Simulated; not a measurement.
# Cr2YSb2, a composed functional: a self-consistent calculation at fixed positions

Program: an electronic-structure code (development build), plane waves with its own PAW datasets. The cell is a known structure type with other elements put in, at an estimated volume. It was generated, and needn't be a real material.

## Input

Lengths are in Å, energies in eV and positions fractional. Keys for the starting density, mixing and convergence are left out.

```yaml
crystal:
  lattice:
    - [0.0, 4.351124, 0.0]
    - [4.351124, 0.0, 0.0]
    - [2.175562, 2.175562, -5.353732]
  atoms:
    - { symbol: Cr, position: [0.75, 0.25, 0.5], spin: 3.0 }
    - { symbol: Cr, position: [0.25, 0.75, 0.5], spin: -3.0 }
    - { symbol: "Y", position: [0.0, 0.0, 0.0], spin: 0.0 }
    - { symbol: Sb, position: [0.375, 0.375, 0.25], spin: 0.0 }
    - { symbol: Sb, position: [0.625, 0.625, 0.75], spin: 0.0 }
kpoints:
  mp_grid: { grid: [5, 5, 4], shift: [0, 0, 0] }
magnetization:
  spin_polarized: true
scf:
  occupations: { method: fermi_dirac }
hamiltonian:
  pseudopotentials: { kind: paw }
  xc: { exchange: pbe, correlation: pbe, exx: { coeff: 0.303 } }
basis:
  ecutwfc: 420
```

## Result

- Free energy: -23583.6031 eV per cell, -4716.7206 eV per atom (its zero depends on the PAW datasets)
- Energy extrapolated to zero smearing: -23583.5919 eV per cell
- Valence electrons: 69
- k-points at the start of the run: 33
- Spin: collinear
- Total spin moment of the cell: about 0.0 μB

Electrons near each atom are the smooth valence density's integral over a sphere (radii in Å: Cr 1.40, Y 1.40, Sb 1.40). The spheres may overlap, only waves up to 11 Å⁻¹ are summed, and the values aren't ionic charges. The spin moments are the program's own, from other spheres that don't overlap.

| Atom | Electrons | Spin moment, μB |
|---|---|---|
| Cr 1 | 13.51 | 3.52 |
| Cr 2 | 13.51 | -3.52 |
| Y 3 | 8.71 | 0.00 |
| Sb 4 | 13.54 | 0.00 |
| Sb 5 | 13.54 | 0.00 |

Long-wave Fourier components of the smooth valence density, as its integral over the cell times exp(-iG·r), in electrons:

| h k l | d, Å | Re | Im |
|---|---|---|---|
| 0 0 1 | 5.354 | -16.1 | 0.00 |
| 0 1 0 | 4.031 | -8.58 | 0.00 |
| 0 1 1 | 4.031 | -8.58 | 0.00 |
| 1 0 0 | 4.031 | -8.58 | 0.00 |
| 1 0 1 | 4.031 | -8.58 | 0.00 |
| 1 1 1 | 3.077 | 4.20 | 0.00 |
| 1 -1 0 | 3.077 | 4.20 | 0.00 |
| 0 1 2 | 2.760 | 16.4 | 0.00 |
| 0 1 -1 | 2.760 | 16.4 | 0.00 |
| 1 0 2 | 2.760 | 16.4 | 0.00 |
| 1 0 -1 | 2.760 | 16.4 | 0.00 |
| 0 0 2 | 2.677 | 5.64 | 0.00 |
| 1 1 0 | 2.668 | 21.8 | 0.00 |
| 1 1 2 | 2.668 | 21.8 | 0.00 |

This state isn't known to be the ground state.
